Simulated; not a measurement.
# CoO3Pb, PBE +U: a self-consistent calculation at fixed positions

Program: an electronic-structure code (development build), plane waves with its own PAW datasets. The cell is a known structure type with other elements put in, at an estimated volume. It was generated, and needn't be a real material.

## Input

Lengths are in Å, energies in eV and positions fractional. Keys for the starting density, mixing and convergence are left out.

```yaml
crystal:
  lattice:
    - [3.79294038, 0.0, 0.0]
    - [0.0, 3.79294038, 0.0]
    - [0.0, 0.0, 3.79294038]
  atoms:
    - { symbol: Co, position: [0.0, 0.0, 0.0], spin: 5.0 }
    - { symbol: O, position: [0.5, 0.0, 0.0] }
    - { symbol: O, position: [0.0, 0.5, 0.0] }
    - { symbol: O, position: [0.0, 0.0, 0.5] }
    - { symbol: Pb, position: [0.5, 0.5, 0.5] }
kpoints:
  mp_grid: { grid: [5, 5, 5], shift: [0.5, 0.5, 0.5] }
magnetization:
  spin_polarized: true
scf:
  occupations: { method: fermi_dirac, width: 0.0234 }
hamiltonian:
  pseudopotentials: { kind: paw }
  xc: pbe
  hubbard:
    projectors: all-electron-ortho-atomic
    sites: [{ species: Co, l: d, u_eff: 2.88 }]
basis:
  ecutwfc: 420
```

## Result

- Free energy: -18729.6064 eV per cell, -3745.9213 eV per atom (its zero depends on the PAW datasets)
- Energy extrapolated to zero smearing: -18729.6043 eV per cell
- Valence electrons: 49
- k-points at the start of the run: 63 (the crystal's symmetry wasn't imposed)
- Spin: collinear, with every site's spin moment under 0.01 μB

Electrons near each atom are the smooth valence density's integral over a sphere (radii in Å: Co 1.39, O 0.95, Pb 1.40). The spheres may overlap, only waves up to 11 Å⁻¹ are summed, and the values aren't ionic charges.

| Atom | Electrons |
|---|---|
| Co 1 | 17.91 |
| O 2 | 5.64 |
| O 3 | 5.64 |
| O 4 | 5.64 |
| Pb 5 | 11.78 |

Eigenvalues of the Hubbard occupation matrices (spin up; spin down):

- Co 1 3d: 0.37 0.37 0.96 0.96 0.96; 0.37 0.37 0.96 0.96 0.96

Long-wave Fourier components of the smooth valence density, as the integral over the cell of the density times exp(-iG·r), in electrons:

| h k l | d, Å | Re | Im |
|---|---|---|---|
| 0 0 1 | 3.793 | 9.61 | 0.00 |
| 0 1 0 | 3.793 | 9.61 | 0.00 |
| 1 0 0 | 3.793 | 9.61 | 0.00 |
| 0 1 1 | 2.682 | 14.1 | 0.00 |
| 0 1 -1 | 2.682 | 14.1 | 0.00 |
| 1 0 1 | 2.682 | 14.1 | 0.00 |
| 1 0 -1 | 2.682 | 14.1 | 0.00 |
| 1 1 0 | 2.682 | 14.1 | 0.00 |
| 1 -1 0 | 2.682 | 14.1 | 0.00 |
| 1 1 1 | 2.190 | -4.87 | 0.00 |
| 1 1 -1 | 2.190 | -4.87 | 0.00 |
| 1 -1 1 | 2.190 | -4.87 | 0.00 |
| 1 -1 -1 | 2.190 | -4.87 | 0.00 |
| 0 0 2 | 1.897 | 21.3 | 0.00 |

This state isn't known to be the ground state.
